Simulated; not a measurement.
# Fe12Pd4, a composed functional: a self-consistent calculation at fixed positions

Program: an electronic-structure code (development build), plane waves with its own PAW datasets. The cell is a slab in vacuum. It was generated, and needn't be a real material.

## Input

Lengths are in Å, energies in eV and positions fractional. Keys for the starting density, mixing and convergence are left out.

```yaml
crystal:
  lattice:
    - [3.782012, 0.0, 0.0]
    - [-0.09274, 3.910142, 0.0]
    - [0.0, 0.0, 30.75449304]
  atoms:
    - { symbol: Fe, position: [0.525254, 0.499869, 0.34010294] }
    - { symbol: Fe, position: [0.574366, 0.484491, 0.46428003] }
    - { symbol: Fe, position: [0.603594, 0.496433, 0.59547164] }
    - { symbol: Fe, position: [0.647894, 0.492965, 0.72049984] }
    - { symbol: Fe, position: [0.007374, 0.523032, 0.27638238] }
    - { symbol: Fe, position: [0.065562, 0.510442, 0.40418811] }
    - { symbol: Fe, position: [0.061892, 0.475063, 0.53242866] }
    - { symbol: Fe, position: [0.117517, 0.475686, 0.66074622] }
    - { symbol: Fe, position: [0.510715, 0.969255, 0.27647695] }
    - { symbol: Fe, position: [0.558295, 0.994959, 0.4010947] }
    - { symbol: Fe, position: [0.587354, 0.019894, 0.53212448] }
    - { symbol: Fe, position: [0.609748, 0.968061, 0.65955487] }
    - { symbol: Pd, position: [0.041495, 0.986566, 0.33745799] }
    - { symbol: Pd, position: [0.078981, 0.986984, 0.46826646] }
    - { symbol: Pd, position: [0.104666, 0.994909, 0.59353643] }
    - { symbol: Pd, position: [0.110081, 0.985258, 0.72361762] }
kpoints:
  mp_grid: { grid: [5, 5, 1], shift: [0.0, 0.0, 0.0] }
magnetization:
  spin_polarized: false
scf:
  occupations: { method: fermi_dirac }
  lower_state_search: "off"
hamiltonian:
  pseudopotentials: { kind: paw }
  xc: { exchange: r2scan, correlation: pbesol }
efield:
  axis: 3
  dipole_correction: true
  amplitude: 0.279
basis:
  ecutwfc: 500
```

## Result

- Free energy: -81828.1731 eV per cell, -5114.2608 eV per atom (its zero depends on the PAW datasets)
- Energy extrapolated to zero smearing: -81827.4589 eV per cell
- Valence electrons: 264
- k-points at the start of the run: 13
- Spin: not polarised

Electrons near each atom are the smooth valence density's integral over a sphere (radii in Å: Fe 1.40, Pd 1.40). The spheres may overlap, only waves up to 11 Å⁻¹ are summed, and the values aren't ionic charges.

| Atom | Electrons |
|---|---|
| Fe 1 | 15.46 |
| Fe 2 | 15.41 |
| Fe 3 | 15.44 |
| Fe 4 | 15.31 |
| Fe 5 | 15.28 |
| Fe 6 | 15.46 |
| Fe 7 | 15.46 |
| Fe 8 | 15.44 |
| Fe 9 | 15.29 |
| Fe 10 | 15.44 |
| Fe 11 | 15.46 |
| Fe 12 | 15.42 |
| Pd 13 | 17.37 |
| Pd 14 | 17.31 |
| Pd 15 | 17.34 |
| Pd 16 | 17.21 |

Long-wave Fourier components of the smooth valence density, as the integral over the cell of the density times exp(-iG·r), in electrons:

| h k l | d, Å | Re | Im |
|---|---|---|---|
| 0 0 1 | 30.755 | -165 | 0.01 |
| 0 0 2 | 15.377 | -6.68 | 0.21 |
| 0 0 3 | 10.252 | 57.6 | -0.16 |
| 0 0 4 | 7.689 | 5.20 | -0.79 |
| 0 0 5 | 6.151 | -36.2 | 1.98 |
| 0 0 6 | 5.126 | -6.27 | -1.61 |
| 0 0 7 | 4.394 | 31.9 | -0.81 |
| 0 1 0 | 3.910 | 3.18 | 4.52 |
| 0 1 1 | 3.879 | 3.75 | 1.08 |
| 0 1 -1 | 3.879 | -7.11 | 0.46 |
| 0 0 8 | 3.844 | -0.25 | 3.31 |
| 0 1 2 | 3.789 | -4.16 | -8.44 |
| 0 1 -2 | 3.789 | 3.86 | -8.50 |
| 1 0 0 | 3.781 | 4.64 | -0.06 |

This state isn't known to be the ground state. Spin polarisation was switched off, and a magnetic state may lie much lower.
